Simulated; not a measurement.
# CsCl, HSE06 with spin-orbit coupling: a self-consistent calculation at fixed positions

Program: an electronic-structure code (development build), plane waves with its own PAW datasets. The cell is strained, with displaced atoms. It was generated, and needn't be a real material.

## Input

Lengths are in Å, energies in eV and positions fractional. Keys for the starting density, mixing and convergence are left out.

```yaml
crystal:
  lattice:
    - [4.168676, 0.034621, 0.037257]
    - [0.034621, 4.15804, 0.02758]
    - [0.037257, 0.02758, 4.202374]
  atoms:
    - { symbol: Cs, position: [0.99832, 0.993269, 0.970496] }
    - { symbol: Cl, position: [0.528586, 0.486777, 0.512039] }
kpoints:
  mp_grid: { grid: [3, 3, 3], shift: [0, 0, 0] }
magnetization:
  noncollinear: true
  spin_orbit: true
scf:
  occupations: { method: fermi_dirac }
hamiltonian:
  pseudopotentials: { kind: paw_fr }
  xc: hse06
basis:
  ecutwfc: 420
```

## Result

The hybrid ran on the mesh above. Its free energy and density were then corrected to a 4×4×4 mesh, by adding the change that a PBE run showed between the two meshes.

- Free energy: -6758.0939 eV per cell, -3379.0469 eV per atom (its zero depends on the PAW datasets)
- Valence electrons: 16
- k-points at the start of the run: 14
- Spin: spinor wavefunctions, with every site's spin moment under 0.01 μB

Electrons near each atom are the smooth valence density's integral over a sphere (radii in Å: Cs 1.40, Cl 1.28). The spheres may overlap, only waves up to 11 Å⁻¹ are summed, and the values aren't ionic charges.

| Atom | Electrons |
|---|---|
| Cs 1 | 6.69 |
| Cl 2 | 6.22 |

Long-wave Fourier components of the smooth valence density, as its integral over the cell times exp(-iG·r), in electrons:

| h k l | d, Å | Re | Im |
|---|---|---|---|
| 0 0 1 | 4.202 | -0.27 | 1.30 |
| 1 0 0 | 4.168 | -0.12 | 0.96 |
| 0 1 0 | 4.157 | -0.20 | -0.21 |
| 1 0 1 | 2.985 | 6.33 | -0.33 |
| 0 1 1 | 2.975 | 6.39 | 0.69 |
| 1 1 0 | 2.968 | 6.42 | -0.18 |
| 0 1 -1 | 2.936 | 6.24 | 0.14 |
| 1 0 -1 | 2.933 | 6.23 | -0.85 |
| 1 -1 0 | 2.919 | 6.13 | -0.98 |
| 1 1 1 | 2.449 | -0.65 | 0.83 |
| 1 -1 1 | 2.401 | -0.53 | 1.02 |
| 1 1 -1 | 2.400 | -0.66 | -0.17 |
| 1 -1 -1 | 2.394 | -0.65 | 0.07 |
| 0 0 2 | 2.101 | 2.37 | 0.06 |

This state isn't known to be the ground state.
